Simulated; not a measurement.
# O5Hg3LuBa2Cl, a composed functional: a self-consistent calculation at fixed positions

Program: an electronic-structure code (development build), plane waves with its own PAW datasets. The cell is a crystal's, with a point defect. It was generated, and needn't be a real material.

## Input

Lengths are in Å, energies in eV and positions fractional. Keys for the starting density, mixing and convergence are left out.

```yaml
crystal:
  lattice:
    - [4.116324, 0.016294, -0.083257]
    - [0.016294, 4.090949, -0.083493]
    - [-0.256736, -0.257464, 12.383688]
  atoms:
    - { symbol: O, position: [0.956743, 0.047457, 0.132145] }
    - { symbol: O, position: [0.974488, 0.027553, 0.857508] }
    - { symbol: Hg, position: [0.005771, 0.92737, 0.358398] }
    - { symbol: Hg, position: [0.025458, 0.970909, 0.631595] }
    - { symbol: Lu, position: [0.49144, 0.574933, 0.47993] }
    - { symbol: Ba, position: [0.479979, 0.47594, 0.188756] }
    - { symbol: Ba, position: [0.499942, 0.458389, 0.811533] }
    - { symbol: Hg, position: [0.009143, 0.046473, 0.013204] }
    - { symbol: O, position: [0.012251, 0.505034, 0.383242] }
    - { symbol: O, position: [0.478997, 0.025686, 0.372486] }
    - { symbol: Cl, position: [0.919615, 0.466251, 0.630736] }
    - { symbol: O, position: [0.455386, 0.016335, 0.614995] }
kpoints:
  mp_grid: { grid: [5, 5, 2], shift: [0.5, 0.5, 0.5] }
magnetization:
  spin_polarized: false
scf:
  occupations: { method: gaussian, width: 0.0581 }
  lower_state_search: "off"
hamiltonian:
  pseudopotentials: { kind: paw }
  xc:
    exchange: { pbe: { weight: 1.0, kappa: 1.149, mu: 0.2032 } }
    correlation: { pbe: { weight: 1.0, beta: 0.0616 } }
basis:
  ecutwfc: 420
```

## Result

- Free energy: -71898.1484 eV per cell, -5991.5124 eV per atom (its zero depends on the PAW datasets)
- Energy extrapolated to zero smearing: -71898.1432 eV per cell
- Valence electrons: 142
- k-points at the start of the run: 25
- Spin: not polarised

Electrons near each atom are the smooth valence density's integral over a sphere (radii in Å: O 0.95, Hg 1.40, Lu 1.40, Ba 1.40, Cl 1.28). The spheres may overlap, only waves up to 11 Å⁻¹ are summed, and the values aren't ionic charges.

| Atom | Electrons |
|---|---|
| O 1 | 6.40 |
| O 2 | 5.66 |
| Hg 3 | 19.49 |
| Hg 4 | 19.81 |
| Lu 5 | 22.93 |
| Ba 6 | 7.39 |
| Ba 7 | 7.39 |
| Hg 8 | 20.44 |
| O 9 | 5.86 |
| O 10 | 5.71 |
| Cl 11 | 7.06 |
| O 12 | 5.81 |

Long-wave Fourier components of the smooth valence density, as its integral over the cell times exp(-iG·r), in electrons:

| h k l | d, Å | Re | Im |
|---|---|---|---|
| 0 0 1 | 12.368 | -32.9 | -4.59 |
| 0 0 2 | 6.184 | 22.2 | 2.19 |
| 0 0 3 | 4.123 | 17.0 | -9.89 |
| 1 0 0 | 4.114 | 24.4 | -3.46 |
| 0 1 0 | 4.088 | 25.8 | 7.23 |
| 1 0 -1 | 3.952 | 18.8 | 2.82 |
| 0 1 -1 | 3.930 | 10.8 | -21.6 |
| 1 0 1 | 3.857 | 17.5 | 4.19 |
| 0 1 1 | 3.835 | 19.6 | -18.0 |
| 1 0 -2 | 3.491 | -4.21 | 4.18 |
| 0 1 -2 | 3.477 | 5.34 | 12.7 |
| 1 0 2 | 3.362 | -3.79 | -7.43 |
| 0 1 2 | 3.348 | -9.17 | -3.91 |
| 0 0 4 | 3.092 | -22.3 | 0.06 |

This state isn't known to be the ground state.
